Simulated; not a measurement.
# Ga2Sc3S7SeNa, PBE: a self-consistent calculation at fixed positions

Program: an electronic-structure code (development build), plane waves with its own PAW datasets. The cell is a crystal's, with a point defect. It was generated, and needn't be a real material.

## Input

Lengths are in Å, energies in eV and positions fractional. Keys for the starting density, mixing and convergence are left out.

```yaml
crystal:
  lattice:
    - [3.710678, 6.553474, -0.0308]
    - [-3.897732, 6.66147, -0.009734]
    - [-0.016873, -0.018744, 6.105776]
  atoms:
    - { symbol: Ga, position: [0.654093, 0.668767, 0.4187] }
    - { symbol: Ga, position: [0.335996, 0.337116, 0.58146] }
    - { symbol: Sc, position: [0.519428, 0.493869, 0.005662] }
    - { symbol: Sc, position: [0.973872, 0.531724, 0.979992] }
    - { symbol: Sc, position: [0.512666, 0.993335, 0.015326] }
    - { symbol: S, position: [0.676029, 0.658445, 0.782905] }
    - { symbol: S, position: [0.321173, 0.345535, 0.240244] }
    - { symbol: Se, position: [0.352944, 0.825747, 0.259429] }
    - { symbol: S, position: [0.802108, 0.372014, 0.225742] }
    - { symbol: S, position: [0.820896, 0.821148, 0.237786] }
    - { symbol: S, position: [0.184575, 0.186447, 0.760647] }
    - { symbol: S, position: [0.167733, 0.651308, 0.774633] }
    - { symbol: S, position: [0.653778, 0.165171, 0.775899] }
    - { symbol: Na, position: [0.000863, 0.002871, 0.509263] }
kpoints:
  mp_grid: { grid: [3, 3, 3], shift: [0.5, 0.5, 0.0] }
magnetization:
  spin_polarized: false
scf:
  occupations: { method: fermi_dirac, width: 0.1089 }
  lower_state_search: "off"
hamiltonian:
  pseudopotentials: { kind: paw }
  xc: pbe
basis:
  ecutwfc: 420
```

## Result

- Free energy: -27261.7026 eV per cell, -1947.2645 eV per atom (its zero depends on the PAW datasets)
- Energy extrapolated to zero smearing: -27261.7024 eV per cell
- Valence electrons: 126
- k-points at the start of the run: 14
- Spin: not polarised

Electrons near each atom are the smooth valence density's integral over a sphere (radii in Å: Ga 1.40, Sc 1.40, S 1.32, Se 1.40, Na 1.40). The spheres may overlap, only waves up to 11 Å⁻¹ are summed, and the values aren't ionic charges.

| Atom | Electrons |
|---|---|
| Ga 1 | 12.49 |
| Ga 2 | 12.41 |
| Sc 3 | 9.71 |
| Sc 4 | 9.76 |
| Sc 5 | 9.60 |
| S 6 | 5.59 |
| S 7 | 5.51 |
| Se 8 | 15.30 |
| S 9 | 5.48 |
| S 10 | 5.44 |
| S 11 | 5.39 |
| S 12 | 5.39 |
| S 13 | 5.38 |
| Na 14 | 8.29 |

Long-wave Fourier components of the smooth valence density, as its integral over the cell times exp(-iG·r), in electrons:

| h k l | d, Å | Re | Im |
|---|---|---|---|
| 0 1 0 | 6.674 | -11.6 | 11.0 |
| 1 1 0 | 6.605 | -10.8 | -8.54 |
| 1 0 0 | 6.512 | -21.6 | -4.28 |
| 0 0 1 | 6.106 | 2.84 | -9.16 |
| 0 1 1 | 4.509 | 11.3 | -3.78 |
| 0 1 -1 | 4.501 | -26.2 | 5.65 |
| 1 1 -1 | 4.498 | 11.4 | 5.68 |
| 1 0 -1 | 4.472 | -7.89 | -3.91 |
| 1 1 1 | 4.470 | -26.8 | -3.54 |
| 1 0 1 | 4.437 | -2.81 | 14.2 |
| 1 2 0 | 3.859 | 29.0 | -1.13 |
| 1 -1 0 | 3.803 | 11.9 | -1.00 |
| 2 1 0 | 3.765 | 11.6 | 3.50 |
| 0 2 0 | 3.337 | 1.40 | 5.65 |

This state isn't known to be the ground state.
